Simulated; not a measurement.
# Pd3Gd, PBE: a self-consistent calculation at fixed positions

Program: an electronic-structure code (development build), plane waves with its own PAW datasets. The cell is a slab in vacuum. It was generated, and needn't be a real material.

## Input

Lengths are in Å, energies in eV and positions fractional. Keys for the starting density, mixing and convergence are left out.

```yaml
crystal:
  lattice:
    - [4.123257, 0.0, 0.0]
    - [0.023842, 4.074991, 0.0]
    - [0.0, 0.0, 11.585952]
  atoms:
    - { symbol: Pd, position: [0.494691, 0.993186, 0.245485] }
    - { symbol: Pd, position: [0.547684, 0.504414, 0.099073] }
    - { symbol: Pd, position: [0.969011, 0.585171, 0.281086] }
    - { symbol: Gd, position: [0.994454, 0.98269, 0.072709] }
kpoints:
  mp_grid: { grid: [5, 5, 1], shift: [0.5, 0.0, 0.0] }
magnetization:
  spin_polarized: false
scf:
  occupations: { method: fermi_dirac }
  lower_state_search: "off"
hamiltonian:
  pseudopotentials: { kind: paw }
  xc: pbe
basis:
  ecutwfc: 420
```

## Result

- Free energy: -30243.3579 eV per cell, -7560.8395 eV per atom (its zero depends on the PAW datasets)
- Energy extrapolated to zero smearing: -30242.8863 eV per cell
- Valence electrons: 72
- k-points at the start of the run: 13
- Spin: not polarised

Electrons near each atom are the smooth valence density's integral over a sphere (radii in Å: Pd 1.40, Gd 1.40). The spheres may overlap, only waves up to 11 Å⁻¹ are summed, and the values aren't ionic charges.

| Atom | Electrons |
|---|---|
| Pd 1 | 17.25 |
| Pd 2 | 17.36 |
| Pd 3 | 17.11 |
| Gd 4 | 15.92 |

Long-wave Fourier components of the smooth valence density, as its integral over the cell times exp(-iG·r), in electrons:

| h k l | d, Å | Re | Im |
|---|---|---|---|
| 0 0 1 | 11.586 | 26.6 | -52.3 |
| 0 0 2 | 5.793 | -16.3 | -22.1 |
| 1 0 0 | 4.123 | -0.85 | 6.94 |
| 0 1 0 | 4.075 | 0.67 | 9.60 |
| 1 0 1 | 3.885 | 2.31 | 5.72 |
| 1 0 -1 | 3.885 | -7.16 | 0.67 |
| 0 0 3 | 3.862 | 4.75 | -0.50 |
| 0 1 1 | 3.844 | 10.9 | 0.52 |
| 0 1 -1 | 3.844 | -5.64 | -0.08 |
| 1 0 2 | 3.359 | 7.09 | 7.28 |
| 1 0 -2 | 3.359 | 1.25 | -8.07 |
| 0 1 2 | 3.333 | -0.71 | -7.65 |
| 0 1 -2 | 3.333 | 1.38 | -3.64 |
| 1 1 0 | 2.907 | -1.14 | 0.73 |

This state isn't known to be the ground state.
